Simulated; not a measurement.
# As2Cd2P4, a composed functional: a self-consistent calculation at fixed positions

Program: an electronic-structure code (development build), plane waves with its own PAW datasets. The cell is a known structure type with other elements put in, at an estimated volume. It was generated, and needn't be a real material.

## Input

Lengths are in Å, energies in eV and positions fractional. Keys for the starting density, mixing and convergence are left out.

```yaml
crystal:
  lattice:
    - [0.0, 5.842338, 0.0]
    - [5.842338, 0.0, 0.0]
    - [2.921169, 2.921169, -5.480374]
  atoms:
    - { symbol: As, position: [0.5, 0.5, 0.0] }
    - { symbol: As, position: [0.25, 0.75, 0.5] }
    - { symbol: Cd, position: [0.0, 0.0, 0.0] }
    - { symbol: Cd, position: [0.75, 0.25, 0.5] }
    - { symbol: P, position: [0.375, 0.4089, 0.75] }
    - { symbol: P, position: [0.5911, 0.125, 0.25] }
    - { symbol: P, position: [0.875, 0.8411, 0.75] }
    - { symbol: P, position: [0.1589, 0.625, 0.25] }
kpoints:
  mp_grid: { grid: [4, 4, 4], shift: [0.0, 0.0, 0.0] }
magnetization:
  spin_polarized: false
scf:
  occupations: { method: fermi_dirac }
  lower_state_search: "off"
hamiltonian:
  pseudopotentials: { kind: paw }
  xc:
    exchange: { pbe: { weight: 1.0, kappa: 1.073, mu: 0.1997 } }
    correlation: pbe
basis:
  ecutwfc: 420
```

## Result

- Free energy: -29193.9169 eV per cell, -3649.2396 eV per atom (its zero depends on the PAW datasets)
- Energy extrapolated to zero smearing: -29193.8270 eV per cell
- Valence electrons: 90
- k-points at the start of the run: 13
- Spin: not polarised

Electrons near each atom are the smooth valence density's integral over a sphere (radii in Å: As 1.40, Cd 1.40, P 1.39). The spheres may overlap, only waves up to 11 Å⁻¹ are summed, and the values aren't ionic charges.

| Atom | Electrons |
|---|---|
| As 1 | 14.19 |
| As 2 | 14.19 |
| Cd 3 | 18.79 |
| Cd 4 | 18.79 |
| P 5 | 4.55 |
| P 6 | 4.55 |
| P 7 | 4.55 |
| P 8 | 4.55 |

Long-wave Fourier components of the smooth valence density, as its integral over the cell times exp(-iG·r), in electrons:

| h k l | d, Å | Re | Im |
|---|---|---|---|
| 0 1 0 | 5.156 | 3.39 | -3.39 |
| 0 1 1 | 5.156 | 3.39 | 3.39 |
| 1 0 0 | 5.156 | 3.39 | 3.39 |
| 1 0 1 | 5.156 | 3.39 | -3.39 |
| 1 1 0 | 3.299 | 49.6 | 8.42 |
| 1 1 2 | 3.299 | 49.6 | -8.42 |
| 1 -1 1 | 3.299 | 49.6 | 8.42 |
| 1 -1 -1 | 3.299 | 49.6 | -8.42 |
| 0 1 2 | 3.098 | 4.20 | -4.20 |
| 0 1 -1 | 3.098 | 4.20 | 4.20 |
| 1 0 2 | 3.098 | 4.20 | 4.20 |
| 1 0 -1 | 3.098 | 4.20 | -4.20 |
| 0 2 1 | 2.921 | 39.7 | 0.00 |
| 2 0 1 | 2.921 | 39.7 | 0.00 |

This state isn't known to be the ground state.
